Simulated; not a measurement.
# Te4Br4Cd6, r2SCAN: a self-consistent calculation at fixed positions

Program: an electronic-structure code (development build), plane waves with its own PAW datasets. The cell is a known structure type with other elements put in, at an estimated volume, with no exact symmetry. It was generated, and needn't be a real material.

## Input

Lengths are in Å, energies in eV and positions fractional. Keys for the starting density, mixing and convergence are left out.

```yaml
crystal:
  lattice:
    - [-4.37827892, 4.72465106, 4.64720395]
    - [4.57840281, -4.69710301, 4.81977979]
    - [4.34482794, 4.66365102, -4.61965591]
  atoms:
    - { symbol: Te, position: [0.570351, 0.572475, 0.559174] }
    - { symbol: Te, position: [0.4934, 0.023835, 0.976717] }
    - { symbol: Te, position: [0.945061, 0.484687, 0.998991] }
    - { symbol: Te, position: [0.014193, 0.948834, 0.505601] }
    - { symbol: Br, position: [0.00135, 0.048261, 0.049784] }
    - { symbol: Br, position: [0.529069, 0.010833, 0.500576] }
    - { symbol: Br, position: [0.443862, 0.49559, 0.97873] }
    - { symbol: Br, position: [0.004812, 0.461791, 0.484561] }
    - { symbol: Cd, position: [0.230355, 0.573813, 0.334636] }
    - { symbol: Cd, position: [0.774914, 0.94421, 0.199977] }
    - { symbol: Cd, position: [0.323096, 0.262879, 0.581589] }
    - { symbol: Cd, position: [0.165658, 0.767514, 0.957826] }
    - { symbol: Cd, position: [0.55069, 0.320724, 0.286667] }
    - { symbol: Cd, position: [0.956516, 0.205996, 0.72547] }
kpoints:
  mp_grid: { grid: [3, 3, 3], shift: [0.0, 0.5, 0.5] }
magnetization:
  spin_polarized: false
scf:
  occupations: { method: methfessel_paxton, width: 0.1626 }
  lower_state_search: "off"
hamiltonian:
  pseudopotentials: { kind: paw }
  xc: r2scan
basis:
  ecutwfc: 500
```

## Result

- Free energy: -88766.2275 eV per cell, -6340.4448 eV per atom (its zero depends on the PAW datasets)
- Energy extrapolated to zero smearing: -88766.2275 eV per cell
- Valence electrons: 212
- k-points at the start of the run: 14
- Spin: not polarised

Electrons near each atom are the smooth valence density's integral over a sphere (radii in Å: Te 1.40, Br 1.40, Cd 1.40). The spheres may overlap, only waves up to 11 Å⁻¹ are summed, and the values aren't ionic charges.

| Atom | Electrons |
|---|---|
| Te 1 | 14.43 |
| Te 2 | 14.27 |
| Te 3 | 14.33 |
| Te 4 | 14.37 |
| Br 5 | 6.17 |
| Br 6 | 6.11 |
| Br 7 | 6.13 |
| Br 8 | 6.16 |
| Cd 9 | 18.77 |
| Cd 10 | 18.77 |
| Cd 11 | 18.72 |
| Cd 12 | 18.69 |
| Cd 13 | 19.11 |
| Cd 14 | 18.95 |

Long-wave Fourier components of the smooth valence density, as its integral over the cell times exp(-iG·r), in electrons:

| h k l | d, Å | Re | Im |
|---|---|---|---|
| 1 0 0 | 6.684 | 7.24 | -13.6 |
| 0 1 -1 | 6.643 | -0.42 | 17.7 |
| 0 1 0 | 6.635 | -0.99 | -16.0 |
| 1 -1 0 | 6.490 | 2.62 | 7.76 |
| 0 0 1 | 6.441 | -8.19 | -12.7 |
| 1 0 -1 | 6.352 | 1.62 | -10.0 |
| 1 1 -1 | 4.730 | -56.8 | 4.40 |
| 1 -1 1 | 4.694 | -49.0 | -0.01 |
| 1 -1 -1 | 4.458 | -47.6 | -10.0 |
| 1 1 0 | 3.879 | 18.0 | 32.5 |
| 0 2 -1 | 3.873 | -11.5 | 36.4 |
| 1 -2 1 | 3.834 | -16.3 | -41.5 |
| 1 0 1 | 3.829 | 22.6 | 24.2 |
| 2 -1 0 | 3.792 | -24.9 | 39.1 |

This state isn't known to be the ground state.
